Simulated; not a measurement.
# Ga4, PBE: a self-consistent calculation at fixed positions

Program: an electronic-structure code (development build), plane waves with its own PAW datasets. The cell is a known structure type with other elements put in, then strained and with its atoms displaced. It was generated, and needn't be a real material.

## Input

Lengths are in Å, energies in eV and positions fractional. Keys for the starting density, mixing and convergence are left out.

```yaml
crystal:
  lattice:
    - [2.989692, -0.018138, 0.028916]
    - [-1.510554, 2.516121, -0.033943]
    - [0.09326, -0.072565, 9.593773]
  atoms:
    - { symbol: Ga, position: [0.924872, 0.901784, 0.027695] }
    - { symbol: Ga, position: [0.941357, 0.023154, 0.476257] }
    - { symbol: Ga, position: [0.351341, 0.666078, 0.72618] }
    - { symbol: Ga, position: [0.678535, 0.289493, 0.256504] }
kpoints:
  mp_grid: { grid: [7, 7, 2], shift: [0.5, 0.0, 0.0] }
magnetization:
  spin_polarized: false
scf:
  occupations: { method: fermi_dirac }
  lower_state_search: "off"
hamiltonian:
  pseudopotentials: { kind: paw }
  xc: pbe
basis:
  ecutwfc: 420
```

## Result

- Free energy: -15131.6680 eV per cell, -3782.9170 eV per atom (its zero depends on the PAW datasets)
- Energy extrapolated to zero smearing: -15131.6417 eV per cell
- Valence electrons: 52
- k-points at the start of the run: 50
- Spin: not polarised

Electrons near each atom are the smooth valence density's integral over a sphere (radii in Å: Ga 1.40). The spheres may overlap, only waves up to 11 Å⁻¹ are summed, and the values aren't ionic charges.

| Atom | Electrons |
|---|---|
| Ga 1 | 11.87 |
| Ga 2 | 12.00 |
| Ga 3 | 11.79 |
| Ga 4 | 12.07 |

Long-wave Fourier components of the smooth valence density, as its integral over the cell times exp(-iG·r), in electrons:

| h k l | d, Å | Re | Im |
|---|---|---|---|
| 0 0 1 | 9.592 | -2.41 | -4.13 |
| 0 0 2 | 4.796 | -0.62 | -2.86 |
| 0 0 3 | 3.197 | 4.89 | -7.87 |
| 1 -1 0 | 2.581 | 5.77 | 5.16 |
| 1 0 0 | 2.554 | 6.54 | 7.54 |
| 1 -1 1 | 2.508 | -10.5 | -5.41 |
| 0 1 0 | 2.507 | 8.59 | 2.64 |
| 1 -1 -1 | 2.477 | 13.7 | -6.58 |
| 1 0 1 | 2.473 | 15.2 | -2.21 |
| 1 0 -1 | 2.462 | -14.2 | 4.99 |
| 0 1 -1 | 2.434 | 13.2 | 9.28 |
| 0 1 1 | 2.416 | -14.6 | 0.67 |
| 0 0 4 | 2.398 | 26.9 | 2.54 |
| 1 -1 2 | 2.296 | 23.2 | 0.52 |

This state isn't known to be the ground state.
